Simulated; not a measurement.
# V2Cl4, PBE +U: a self-consistent calculation at fixed positions

Program: an electronic-structure code (development build), plane waves with its own PAW datasets. The cell is a known structure type with other elements put in, at an estimated volume. It was generated, and needn't be a real material.

## Input

Lengths are in Å, energies in eV and positions fractional. Keys for the starting density, mixing and convergence are left out.

```yaml
crystal:
  lattice:
    - [5.85543158, 0.0, 0.0]
    - [0.0, 5.85543158, 0.0]
    - [0.0, 0.0, 3.84907777]
  atoms:
    - { symbol: V, position: [0.0, 0.0, 0.0], spin: 3.0 }
    - { symbol: V, position: [0.5, 0.5, 0.5], spin: 3.0 }
    - { symbol: Cl, position: [0.304, 0.304, 0.0] }
    - { symbol: Cl, position: [0.696, 0.696, 0.0] }
    - { symbol: Cl, position: [0.804, 0.196, 0.5] }
    - { symbol: Cl, position: [0.196, 0.804, 0.5] }
kpoints:
  mp_grid: { grid: [3, 3, 5], shift: [0.5, 0.5, 0.0] }
magnetization:
  spin_polarized: true
scf:
  occupations: { method: fermi_dirac, width: 0.0234 }
hamiltonian:
  pseudopotentials: { kind: paw }
  xc: pbe
  hubbard:
    projectors: all-electron-ortho-atomic
    sites: [{ species: V, l: d, u_eff: 1.76 }]
basis:
  ecutwfc: 420
```

## Result

- Free energy: -10148.2516 eV per cell, -1691.3753 eV per atom (its zero depends on the PAW datasets)
- Energy extrapolated to zero smearing: -10148.2516 eV per cell
- Valence electrons: 54
- k-points at the start of the run: 9
- Spin: collinear
- Total spin moment of the cell: about 6.0 μB

Electrons near each atom are the smooth valence density's integral over a sphere (radii in Å: V 1.40, Cl 1.28). The spheres may overlap, only waves up to 11 Å⁻¹ are summed, and the values aren't ionic charges. The spin moments are the program's own, from other spheres that don't overlap.

| Atom | Electrons | Spin moment, μB |
|---|---|---|
| V 1 | 11.86 | 2.51 |
| V 2 | 11.86 | 2.51 |
| Cl 3 | 6.29 | -0.01 |
| Cl 4 | 6.29 | -0.01 |
| Cl 5 | 6.29 | -0.01 |
| Cl 6 | 6.29 | -0.01 |

Long-wave Fourier components of the smooth valence density, as the integral over the cell of the density times exp(-iG·r), in electrons:

| h k l | d, Å | Re | Im |
|---|---|---|---|
| 1 1 0 | 4.140 | 21.9 | 0.00 |
| 1 -1 0 | 4.140 | 21.9 | 0.00 |
| 0 1 1 | 3.216 | 12.3 | 0.00 |
| 0 1 -1 | 3.216 | 12.3 | 0.00 |
| 1 0 1 | 3.216 | 12.3 | 0.00 |
| 1 0 -1 | 3.216 | 12.3 | 0.00 |
| 0 2 0 | 2.928 | 5.96 | 0.00 |
| 2 0 0 | 2.928 | 5.96 | 0.00 |
| 1 1 1 | 2.819 | -11.4 | 0.00 |
| 1 1 -1 | 2.819 | -11.4 | 0.00 |
| 1 -1 1 | 2.819 | 11.4 | 0.00 |
| 1 -1 -1 | 2.819 | 11.4 | 0.00 |
| 1 2 0 | 2.619 | 6.69 | 0.00 |
| 1 -2 0 | 2.619 | -6.69 | 0.00 |

This state isn't known to be the ground state.
